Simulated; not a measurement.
# Sr4Se4, a composed functional: a self-consistent calculation at fixed positions

Program: an electronic-structure code (development build), plane waves with its own PAW datasets. The cell is strained, with displaced atoms. It was generated, and needn't be a real material.

## Input

Lengths are in Å, energies in eV and positions fractional. Keys for the starting density, mixing and convergence are left out.

```yaml
crystal:
  lattice:
    - [-3.192163, 3.039955, 6.241298]
    - [3.05246, -3.362273, 6.332605]
    - [2.996126, 3.074929, -0.115505]
  atoms:
    - { symbol: Sr, position: [0.034211, 0.033898, 0.073302] }
    - { symbol: Sr, position: [0.980561, 0.522367, 0.540522] }
    - { symbol: Sr, position: [0.492027, 0.009211, 0.520513] }
    - { symbol: Sr, position: [0.498939, 0.522318, 0.989548] }
    - { symbol: Se, position: [0.271796, 0.230268, 0.001328] }
    - { symbol: Se, position: [0.279641, 0.706328, 0.519541] }
    - { symbol: Se, position: [0.746604, 0.276408, 0.479646] }
    - { symbol: Se, position: [0.779864, 0.761916, 0.995296] }
kpoints:
  mp_grid: { grid: [3, 3, 4], shift: [0.5, 0.0, 0.5] }
magnetization:
  spin_polarized: false
scf:
  occupations: { method: fermi_dirac, width: 0.0217 }
  lower_state_search: "off"
hamiltonian:
  pseudopotentials: { kind: paw }
  xc: { exchange: { pbe: 0.46, rpw86: 0.54 }, correlation: pbe }
basis:
  ecutwfc: 420
```

## Result

- Free energy: -36221.8748 eV per cell, -4527.7344 eV per atom (its zero depends on the PAW datasets)
- Energy extrapolated to zero smearing: -36221.8748 eV per cell
- Valence electrons: 104
- k-points at the start of the run: 18
- Spin: not polarised

Electrons near each atom are the smooth valence density's integral over a sphere (radii in Å: Sr 1.40, Se 1.40). The spheres may overlap, only waves up to 11 Å⁻¹ are summed, and the values aren't ionic charges.

| Atom | Electrons |
|---|---|
| Sr 1 | 8.05 |
| Sr 2 | 8.08 |
| Sr 3 | 8.05 |
| Sr 4 | 8.11 |
| Se 5 | 15.18 |
| Se 6 | 15.16 |
| Se 7 | 15.11 |
| Se 8 | 15.13 |

Long-wave Fourier components of the smooth valence density, as the integral over the cell of the density times exp(-iG·r), in electrons:

| h k l | d, Å | Re | Im |
|---|---|---|---|
| 0 1 0 | 7.351 | -3.65 | -0.18 |
| 1 0 0 | 7.217 | -2.60 | -1.05 |
| 1 1 0 | 6.279 | -0.47 | -0.97 |
| 1 -1 0 | 4.470 | 1.28 | -3.00 |
| 0 0 1 | 4.287 | -0.21 | 0.23 |
| 1 2 0 | 3.820 | -15.0 | -2.02 |
| 0 1 -1 | 3.788 | 11.4 | 3.36 |
| 2 1 0 | 3.763 | -4.41 | -2.03 |
| 1 0 -1 | 3.703 | 0.67 | 0.50 |
| 0 2 0 | 3.675 | -24.6 | -9.85 |
| 1 0 1 | 3.670 | 4.54 | -4.17 |
| 1 1 -1 | 3.631 | -25.6 | 5.40 |
| 0 1 1 | 3.624 | 2.75 | -4.04 |
| 2 0 0 | 3.608 | -25.1 | 11.4 |

This state isn't known to be the ground state.
